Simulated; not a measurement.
# OK, PBE: a self-consistent calculation at fixed positions

Program: an electronic-structure code (development build), plane waves with its own PAW datasets. The system is an isolated atom, molecule or cluster in a periodic box.

## Input

Lengths are in Å, energies in eV and positions fractional. Keys for the starting density, mixing and convergence are left out.

```yaml
crystal:
  lattice:
    - [7.140687, 0.0, 0.0]
    - [0.0, 8.423311, 0.0]
    - [0.0, 0.0, 9.804415]
  atoms:
    - { symbol: O, position: [0.764936, 0.178899, 0.849479] }
    - { symbol: K, position: [0.847802, 0.214899, 0.112118] }
kpoints:
  mp_grid: { grid: [1, 1, 1], shift: [0.0, 0.0, 0.0] }
magnetization:
  spin_polarized: false
scf:
  occupations: { method: fermi_dirac }
  lower_state_search: "off"
hamiltonian:
  pseudopotentials: { kind: paw }
  xc: pbe
basis:
  ecutwfc: 420
```

## Result

- Free energy: -2101.3671 eV per cell, -1050.6835 eV per atom (its zero depends on the PAW datasets)
- Energy extrapolated to zero smearing: -2101.2357 eV per cell
- Valence electrons: 15
- k-points at the start of the run: 1
- Spin: not polarised

Electrons near each atom are the smooth valence density's integral over a sphere (radii in Å: O 0.95, K 1.40). The spheres may overlap, only waves up to 11 Å⁻¹ are summed, and the values aren't ionic charges.

| Atom | Electrons |
|---|---|
| O 1 | 5.28 |
| K 2 | 7.79 |

Long-wave Fourier components of the smooth valence density, as its integral over the cell times exp(-iG·r), in electrons:

| h k l | d, Å | Re | Im |
|---|---|---|---|
| 0 0 1 | 9.804 | 9.78 | 0.20 |
| 0 1 0 | 8.423 | 4.43 | -13.3 |
| 1 0 0 | 7.141 | 4.91 | 12.3 |
| 0 1 1 | 6.389 | 2.59 | -7.60 |
| 0 1 -1 | 6.389 | 2.97 | -9.78 |
| 1 0 1 | 5.772 | 2.45 | 5.74 |
| 1 0 -1 | 5.772 | 4.47 | 10.2 |
| 1 1 0 | 5.447 | 12.0 | -0.69 |
| 1 -1 0 | 5.447 | -9.77 | 8.25 |
| 0 0 2 | 4.902 | -0.65 | -1.27 |
| 1 1 1 | 4.761 | 4.60 | -0.58 |
| 1 1 -1 | 4.761 | 11.1 | -1.06 |
| 1 -1 1 | 4.761 | -5.38 | 4.54 |
| 1 -1 -1 | 4.761 | -7.19 | 6.47 |

This state isn't known to be the ground state.
